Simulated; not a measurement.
# Rh3PrB, HSE06: a self-consistent calculation at fixed positions

Program: an electronic-structure code (development build), plane waves with its own PAW datasets. The cell is a known structure type with other elements put in, at an estimated volume. It was generated, and needn't be a real material.

## Input

Lengths are in Å, energies in eV and positions fractional. Keys for the starting density, mixing and convergence are left out.

```yaml
crystal:
  lattice:
    - [4.275195, 0.0, 0.0]
    - [0.0, 4.275195, 0.0]
    - [0.0, 0.0, 4.275195]
  atoms:
    - { symbol: Rh, position: [0.0, 0.5, 0.5], spin: 1.0 }
    - { symbol: Rh, position: [0.5, 0.0, 0.5], spin: 1.0 }
    - { symbol: Rh, position: [0.5, 0.5, 0.0], spin: 1.0 }
    - { symbol: Pr, position: [0.0, 0.0, 0.0], spin: 2.0 }
    - { symbol: B, position: [0.5, 0.5, 0.5], spin: 0.0 }
kpoints:
  mp_grid: { grid: [4, 4, 4], shift: [0, 0, 0] }
magnetization:
  spin_polarized: true
scf:
  occupations: { method: gaussian, width: 0.0383 }
hamiltonian:
  pseudopotentials: { kind: paw }
  xc: hse06
basis:
  ecutwfc: 420
```

## Result

- Free energy: -26312.2506 eV per cell, -5262.4501 eV per atom (its zero depends on the PAW datasets)
- Energy extrapolated to zero smearing: -26312.2505 eV per cell
- Valence electrons: 67
- k-points at the start of the run: 10
- Spin: collinear
- Total spin moment of the cell: about 1.2 μB

Electrons near each atom are the smooth valence density's integral over a sphere (radii in Å: Rh 1.40, Pr 1.40, B 1.15). The spheres may overlap, only waves up to 11 Å⁻¹ are summed, and the values aren't ionic charges. The spin moments are the program's own, from other spheres that don't overlap.

| Atom | Electrons | Spin moment, μB |
|---|---|---|
| Rh 1 | 16.42 | -0.37 |
| Rh 2 | 16.42 | -0.38 |
| Rh 3 | 16.42 | -0.35 |
| Pr 4 | 10.44 | 2.05 |
| B 5 | 3.19 | 0.06 |

Long-wave Fourier components of the smooth valence density, as its integral over the cell times exp(-iG·r), in electrons:

| h k l | d, Å | Re | Im |
|---|---|---|---|
| 0 0 1 | 4.275 | -7.16 | 0.00 |
| 0 1 0 | 4.275 | -7.17 | 0.00 |
| 1 0 0 | 4.275 | -7.16 | 0.00 |
| 0 1 1 | 3.023 | -3.88 | 0.00 |
| 0 1 -1 | 3.023 | -3.88 | 0.00 |
| 1 0 1 | 3.023 | -3.88 | 0.00 |
| 1 0 -1 | 3.023 | -3.86 | 0.00 |
| 1 1 0 | 3.023 | -3.87 | 0.00 |
| 1 -1 0 | 3.023 | -3.87 | 0.00 |
| 1 1 1 | 2.468 | 29.6 | 0.00 |
| 1 1 -1 | 2.468 | 29.6 | 0.00 |
| 1 -1 1 | 2.468 | 29.6 | 0.00 |
| 1 -1 -1 | 2.468 | 29.6 | 0.00 |
| 0 0 2 | 2.138 | 25.5 | 0.00 |

This state isn't known to be the ground state. A hybrid can settle in a wrong state on a partly filled d or f shell, so these values are doubtful.
